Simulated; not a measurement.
# N2H12B2, PBE: a self-consistent calculation at fixed positions

Program: an electronic-structure code (development build), plane waves with its own PAW datasets. The cell matches entry 4116439 of the Crystallography Open Database, at 1.029 times its volume per atom.

## Input

Lengths are in Å, energies in eV and positions fractional. Keys for the starting density, mixing and convergence are left out.

```yaml
crystal:
  lattice:
    - [5.44605436, 0.0, 0.0]
    - [0.0, 4.93324702, 0.0]
    - [0.0, 0.0, 5.03318389]
  atoms:
    - { symbol: "N", position: [0.0, 0.235, 0.314] }
    - { symbol: "N", position: [0.5, 0.765, 0.814] }
    - { symbol: H, position: [0.0, 0.453, 0.341] }
    - { symbol: H, position: [0.5, 0.547, 0.841] }
    - { symbol: H, position: [0.14, 0.148, 0.397] }
    - { symbol: H, position: [0.36, 0.852, 0.897] }
    - { symbol: H, position: [0.86, 0.148, 0.397] }
    - { symbol: H, position: [0.64, 0.852, 0.897] }
    - { symbol: B, position: [0.0, 0.185, 0.0] }
    - { symbol: B, position: [0.5, 0.815, 0.5] }
    - { symbol: H, position: [0.0, 0.957, 0.94] }
    - { symbol: H, position: [0.5, 0.043, 0.44] }
    - { symbol: H, position: [0.185, 0.264, 0.9] }
    - { symbol: H, position: [0.315, 0.736, 0.4] }
    - { symbol: H, position: [0.815, 0.264, 0.9] }
    - { symbol: H, position: [0.685, 0.736, 0.4] }
kpoints:
  mp_grid: { grid: [4, 4, 4], shift: [0.5, 0.5, 0.5] }
magnetization:
  spin_polarized: false
scf:
  occupations: { method: fermi_dirac }
hamiltonian:
  pseudopotentials: { kind: paw }
  xc: pbe
basis:
  ecutwfc: 420
```

## Result

- Free energy: -1273.8440 eV per cell, -79.6153 eV per atom (its zero depends on the PAW datasets)
- Energy extrapolated to zero smearing: -1273.8440 eV per cell
- Valence electrons: 28
- k-points at the start of the run: 8
- Spin: not polarised

Electrons near each atom are the smooth valence density's integral over a sphere (radii in Å: N 1.02, H 0.66, B 1.15). The spheres may overlap, only waves up to 11 Å⁻¹ are summed, and the values aren't ionic charges.

| Atom | Electrons |
|---|---|
| N 1 | 5.63 |
| N 2 | 5.63 |
| H 3 | 0.83 |
| H 4 | 0.83 |
| H 5 | 1.05 |
| H 6 | 1.05 |
| H 7 | 1.05 |
| H 8 | 1.05 |
| B 9 | 3.79 |
| B 10 | 3.79 |
| H 11 | 0.83 |
| H 12 | 0.83 |
| H 13 | 0.80 |
| H 14 | 0.80 |
| H 15 | 0.80 |
| H 16 | 0.80 |

Long-wave Fourier components of the smooth valence density, as its integral over the cell times exp(-iG·r), in electrons:

| h k l | d, Å | Re | Im |
|---|---|---|---|
| 0 1 0 | 4.933 | 4.41 | 0.00 |
| 1 0 1 | 3.696 | 1.27 | -7.70 |
| 1 0 -1 | 3.696 | 1.27 | 7.70 |
| 1 1 0 | 3.656 | 0.00 | -13.7 |
| 1 -1 0 | 3.656 | 0.00 | 13.7 |
| 0 1 1 | 3.523 | -6.70 | -0.60 |
| 0 1 -1 | 3.523 | 6.70 | -0.60 |
| 1 1 1 | 2.958 | 1.99 | 0.15 |
| 1 1 -1 | 2.958 | 1.99 | -0.15 |
| 1 -1 1 | 2.958 | 1.99 | 0.15 |
| 1 -1 -1 | 2.958 | 1.99 | -0.15 |
| 2 0 0 | 2.723 | 8.88 | 0.00 |
| 0 0 2 | 2.517 | 0.08 | 10.4 |
| 0 2 0 | 2.467 | -8.12 | 0.00 |

This state isn't known to be the ground state.
